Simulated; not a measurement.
# S4Cs2Ni3, PBE: a self-consistent calculation at fixed positions

Program: an electronic-structure code (development build), plane waves with its own PAW datasets. The cell is a known structure type with other elements put in, then strained and with its atoms displaced. It was generated, and needn't be a real material.

## Input

Lengths are in Å, energies in eV and positions fractional. Keys for the starting density, mixing and convergence are left out.

```yaml
crystal:
  lattice:
    - [3.235173, -0.000373, 5.304676]
    - [2.852641, -6.286679, 0.227303]
    - [2.783681, 0.14072, -5.036353]
  atoms:
    - { symbol: S, position: [0.562828, 0.206132, 0.212398] }
    - { symbol: S, position: [0.224735, 0.214343, 0.566115] }
    - { symbol: S, position: [0.445369, 0.783823, 0.778507] }
    - { symbol: S, position: [0.77353, 0.789291, 0.43874] }
    - { symbol: Cs, position: [0.166775, 0.666544, 0.157191] }
    - { symbol: Cs, position: [0.835602, 0.313602, 0.845026] }
    - { symbol: Ni, position: [0.510606, 0.996759, 0.505186] }
    - { symbol: Ni, position: [0.006207, 0.995103, 0.504729] }
    - { symbol: Ni, position: [0.488868, 0.005097, 0.008124] }
kpoints:
  mp_grid: { grid: [4, 3, 4], shift: [0.0, 0.0, 0.5] }
magnetization:
  spin_polarized: false
scf:
  occupations: { method: fermi_dirac }
  lower_state_search: "off"
hamiltonian:
  pseudopotentials: { kind: paw }
  xc: pbe
basis:
  ecutwfc: 420
```

## Result

- Free energy: -32474.6018 eV per cell, -3608.2891 eV per atom (its zero depends on the PAW datasets)
- Energy extrapolated to zero smearing: -32474.5975 eV per cell
- Valence electrons: 96
- k-points at the start of the run: 24
- Spin: not polarised

Electrons near each atom are the smooth valence density's integral over a sphere (radii in Å: S 1.32, Cs 1.40, Ni 1.38). The spheres may overlap, only waves up to 11 Å⁻¹ are summed, and the values aren't ionic charges.

| Atom | Electrons |
|---|---|
| S 1 | 5.73 |
| S 2 | 5.48 |
| S 3 | 5.50 |
| S 4 | 5.58 |
| Cs 5 | 6.73 |
| Cs 6 | 6.73 |
| Ni 7 | 18.10 |
| Ni 8 | 17.96 |
| Ni 9 | 18.55 |

Long-wave Fourier components of the smooth valence density, as its integral over the cell times exp(-iG·r), in electrons:

| h k l | d, Å | Re | Im |
|---|---|---|---|
| 0 1 0 | 6.349 | 49.0 | -0.01 |
| 1 0 -1 | 5.153 | -14.0 | -2.18 |
| 1 0 0 | 5.018 | -17.2 | -0.51 |
| 1 1 0 | 4.916 | -16.8 | 0.39 |
| 0 0 1 | 4.739 | -16.0 | 0.32 |
| 0 1 1 | 4.559 | -16.7 | -1.33 |
| 1 1 -1 | 4.064 | -20.7 | -1.92 |
| 1 -1 -1 | 3.941 | -21.4 | -2.92 |
| 1 -1 0 | 3.377 | -18.9 | -0.38 |
| 0 1 -1 | 3.323 | -18.7 | -1.83 |
| 1 2 0 | 3.285 | -18.6 | 0.09 |
| 0 2 0 | 3.175 | 27.6 | -0.18 |
| 0 2 1 | 3.142 | -18.3 | -3.49 |
| 2 1 -1 | 3.016 | -2.02 | 3.56 |

This state isn't known to be the ground state.
